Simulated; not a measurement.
# Ge3C2K2, a composed functional: a self-consistent calculation at fixed positions

Program: an electronic-structure code (development build), plane waves with its own PAW datasets. The cell is a known structure type with other elements put in, at an estimated volume. It was generated, and needn't be a real material.

## Input

Lengths are in Å, energies in eV and positions fractional. Keys for the starting density, mixing and convergence are left out.

```yaml
crystal:
  lattice:
    - [3.966202, 0.0, 0.0]
    - [1.983101, -8.016854, 0.0]
    - [0.0, 0.0, -4.229451]
  atoms:
    - { symbol: Ge, position: [0.0, 0.0, 0.0] }
    - { symbol: C, position: [0.1048, 0.7904, 0.0] }
    - { symbol: C, position: [0.8952, 0.2096, 0.0] }
    - { symbol: Ge, position: [0.2175, 0.565, 0.0] }
    - { symbol: Ge, position: [0.7825, 0.435, 0.0] }
    - { symbol: K, position: [0.36452, 0.27096, 0.5] }
    - { symbol: K, position: [0.63548, 0.72904, 0.5] }
kpoints:
  mp_grid: { grid: [3, 1, 3], shift: [0, 0, 0] }
magnetization:
  spin_polarized: false
scf:
  occupations: { method: gaussian, width: 0.0905 }
hamiltonian:
  pseudopotentials: { kind: paw }
  xc: { preset: r2scan0, exx: 0.315 }
basis:
  ecutwfc: 500
```

## Result

The hybrid ran on the mesh above. Its free energy and density were then corrected to a 5×3×4 mesh, by adding the change that an r2SCAN run showed between the two meshes.

- Free energy: -16486.6930 eV per cell, -2355.2419 eV per atom (its zero depends on the PAW datasets)
- Valence electrons: 68
- k-points at the start of the run: 4
- Spin: not polarised

Electrons near each atom are the smooth valence density's integral over a sphere (radii in Å: Ge 1.40, C 1.06, K 1.40). The spheres may overlap, only waves up to 11 Å⁻¹ are summed, and the values aren't ionic charges.

| Atom | Electrons |
|---|---|
| Ge 1 | 13.96 |
| C 2 | 4.08 |
| C 3 | 4.08 |
| Ge 4 | 13.68 |
| Ge 5 | 13.68 |
| K 6 | 7.98 |
| K 7 | 7.98 |

Long-wave Fourier components of the smooth valence density, as its integral over the cell times exp(-iG·r), in electrons:

| h k l | d, Å | Re | Im |
|---|---|---|---|
| 0 1 0 | 8.017 | -11.2 | 0.00 |
| 0 0 1 | 4.229 | 27.4 | 0.00 |
| 0 2 0 | 4.008 | 8.45 | 0.00 |
| 1 0 0 | 3.850 | 12.1 | 0.00 |
| 1 1 0 | 3.850 | 12.1 | 0.00 |
| 0 1 1 | 3.741 | -5.86 | 0.00 |
| 0 1 -1 | 3.741 | -5.86 | 0.00 |
| 1 2 0 | 3.185 | 5.30 | 0.00 |
| 1 -1 0 | 3.185 | 5.27 | 0.00 |
| 0 2 1 | 2.909 | 27.8 | 0.00 |
| 0 2 -1 | 2.909 | 27.8 | 0.00 |
| 1 0 1 | 2.847 | 23.0 | 0.00 |
| 1 0 -1 | 2.847 | 23.0 | 0.00 |
| 1 1 1 | 2.847 | 23.0 | 0.00 |

This state isn't known to be the ground state.
